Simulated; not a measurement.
# B5Si9, r2SCAN: a self-consistent calculation at fixed positions

Program: an electronic-structure code (development build), plane waves with its own PAW datasets. The cell is a known structure type with other elements put in, then strained and with its atoms displaced. It was generated, and needn't be a real material.

## Input

Lengths are in Å, energies in eV and positions fractional. Keys for the starting density, mixing and convergence are left out.

```yaml
crystal:
  lattice:
    - [-0.094046, 0.096046, 6.644402]
    - [4.397402, -4.524322, 3.195708]
    - [4.430535, 4.463409, -3.32087]
  atoms:
    - { symbol: B, position: [0.201267, 0.003305, 0.000403] }
    - { symbol: Si, position: [0.093693, 0.334573, 0.330472] }
    - { symbol: Si, position: [0.420963, 0.668171, 0.325646] }
    - { symbol: Si, position: [0.096523, 0.672426, 0.674288] }
    - { symbol: Si, position: [0.757557, 0.330624, 0.674123] }
    - { symbol: Si, position: [0.435456, 0.9993, 0.999332] }
    - { symbol: B, position: [0.99953, 0.16889, 0.167975] }
    - { symbol: B, position: [0.175575, 0.825569, 0.176333] }
    - { symbol: B, position: [0.996665, 0.829144, 0.829523] }
    - { symbol: B, position: [0.826755, 0.178773, 0.82662] }
    - { symbol: Si, position: [0.968843, 0.004022, 0.259823] }
    - { symbol: Si, position: [0.970355, 0.73037, 0.997768] }
    - { symbol: Si, position: [0.699752, 0.997019, 0.732282] }
    - { symbol: Si, position: [0.698619, 0.2768, 0.997883] }
kpoints:
  mp_grid: { grid: [4, 3, 3], shift: [0.0, 0.0, 0.0] }
magnetization:
  spin_polarized: false
scf:
  occupations: { method: tetrahedron }
  lower_state_search: "off"
hamiltonian:
  pseudopotentials: { kind: paw }
  xc: r2scan
basis:
  ecutwfc: 500
```

## Result

- Free energy: -6494.2140 eV per cell, -463.8724 eV per atom (its zero depends on the PAW datasets)
- Valence electrons: 51
- k-points at the start of the run: 19
- Spin: not polarised

Electrons near each atom are the smooth valence density's integral over a sphere (radii in Å: B 1.15, Si 1.40). The spheres may overlap, only waves up to 11 Å⁻¹ are summed, and the values aren't ionic charges.

| Atom | Electrons |
|---|---|
| B 1 | 3.18 |
| Si 2 | 3.57 |
| Si 3 | 3.58 |
| Si 4 | 3.59 |
| Si 5 | 3.75 |
| Si 6 | 3.51 |
| B 7 | 4.25 |
| B 8 | 4.21 |
| B 9 | 4.23 |
| B 10 | 4.25 |
| Si 11 | 4.60 |
| Si 12 | 4.56 |
| Si 13 | 4.36 |
| Si 14 | 4.39 |

Long-wave Fourier components of the smooth valence density, as its integral over the cell times exp(-iG·r), in electrons:

| h k l | d, Å | Re | Im |
|---|---|---|---|
| 0 1 0 | 6.370 | 9.60 | 0.01 |
| 0 0 1 | 6.288 | 10.2 | 0.12 |
| 1 0 0 | 5.434 | 11.2 | 1.30 |
| 1 0 -1 | 5.379 | 11.7 | 1.47 |
| 1 1 -1 | 5.289 | 11.3 | 1.11 |
| 1 1 0 | 5.236 | 11.3 | 1.20 |
| 0 1 -1 | 4.540 | 7.17 | -0.01 |
| 0 1 1 | 4.412 | 7.15 | -0.07 |
| 1 -1 0 | 3.523 | -4.02 | -1.07 |
| 1 -1 -1 | 3.478 | -3.97 | -0.97 |
| 1 0 1 | 3.455 | -3.85 | -0.91 |
| 1 1 -2 | 3.418 | -3.96 | -0.80 |
| 1 0 -2 | 3.413 | -3.66 | -0.96 |
| 1 2 -1 | 3.406 | -4.11 | -0.68 |

This state isn't known to be the ground state.
